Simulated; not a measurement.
# Nd2Pd2P2, a composed functional: a self-consistent calculation at fixed positions

Program: an electronic-structure code (development build), plane waves with its own PAW datasets. The cell is disordered. It was generated, and needn't be a real material.

## Input

Lengths are in Å, energies in eV and positions fractional. Keys for the starting density, mixing and convergence are left out.

```yaml
crystal:
  lattice:
    - [3.923166, -0.065054, -0.023263]
    - [-1.791132, 6.410746, -0.06023]
    - [-0.453061, 0.809538, 5.338028]
  atoms:
    - { symbol: Nd, position: [0.931116, 0.402907, 0.788324] }
    - { symbol: Nd, position: [0.219286, 0.966725, 0.784565] }
    - { symbol: Pd, position: [0.765334, 0.137976, 0.341473] }
    - { symbol: Pd, position: [0.0432, 0.757105, 0.313265] }
    - { symbol: P, position: [0.551439, 0.701748, 0.590831] }
    - { symbol: P, position: [0.438808, 0.580987, 0.158082] }
kpoints:
  mp_grid: { grid: [5, 3, 4], shift: [0.5, 0.0, 0.5] }
magnetization:
  spin_polarized: false
scf:
  occupations: { method: fermi_dirac, width: 0.1097 }
  lower_state_search: "off"
hamiltonian:
  pseudopotentials: { kind: paw }
  xc: { exchange: { pbe: 0.26, b88: 0.74 }, correlation: lda }
basis:
  ecutwfc: 420
```

## Result

- Free energy: -30460.4445 eV per cell, -5076.7408 eV per atom (its zero depends on the PAW datasets)
- Energy extrapolated to zero smearing: -30459.8594 eV per cell
- Valence electrons: 74
- k-points at the start of the run: 30
- Spin: not polarised

Electrons near each atom are the smooth valence density's integral over a sphere (radii in Å: Nd 1.40, Pd 1.40, P 1.39). The spheres may overlap, only waves up to 11 Å⁻¹ are summed, and the values aren't ionic charges.

| Atom | Electrons |
|---|---|
| Nd 1 | 11.66 |
| Nd 2 | 11.64 |
| Pd 3 | 17.13 |
| Pd 4 | 17.50 |
| P 5 | 4.78 |
| P 6 | 4.48 |

Long-wave Fourier components of the smooth valence density, as its integral over the cell times exp(-iG·r), in electrons:

| h k l | d, Å | Re | Im |
|---|---|---|---|
| 0 1 0 | 6.320 | 8.33 | 5.42 |
| 0 0 1 | 5.344 | -10.8 | -7.82 |
| 0 1 1 | 4.389 | 0.89 | -7.36 |
| 0 1 -1 | 3.829 | -12.0 | 3.40 |
| 1 0 0 | 3.756 | 18.6 | 4.99 |
| 1 -1 0 | 3.708 | -17.5 | -6.05 |
| 1 -1 -1 | 3.250 | 1.22 | -4.28 |
| 0 2 0 | 3.160 | -5.78 | -4.32 |
| 1 0 -1 | 3.148 | -12.8 | -3.24 |
| 1 0 1 | 3.004 | 6.83 | -10.7 |
| 0 2 1 | 2.900 | -8.63 | 26.0 |
| 1 1 0 | 2.898 | 13.8 | 4.27 |
| 1 -1 1 | 2.877 | 5.47 | 0.93 |
| 1 -2 0 | 2.832 | -18.5 | -11.8 |

This state isn't known to be the ground state.
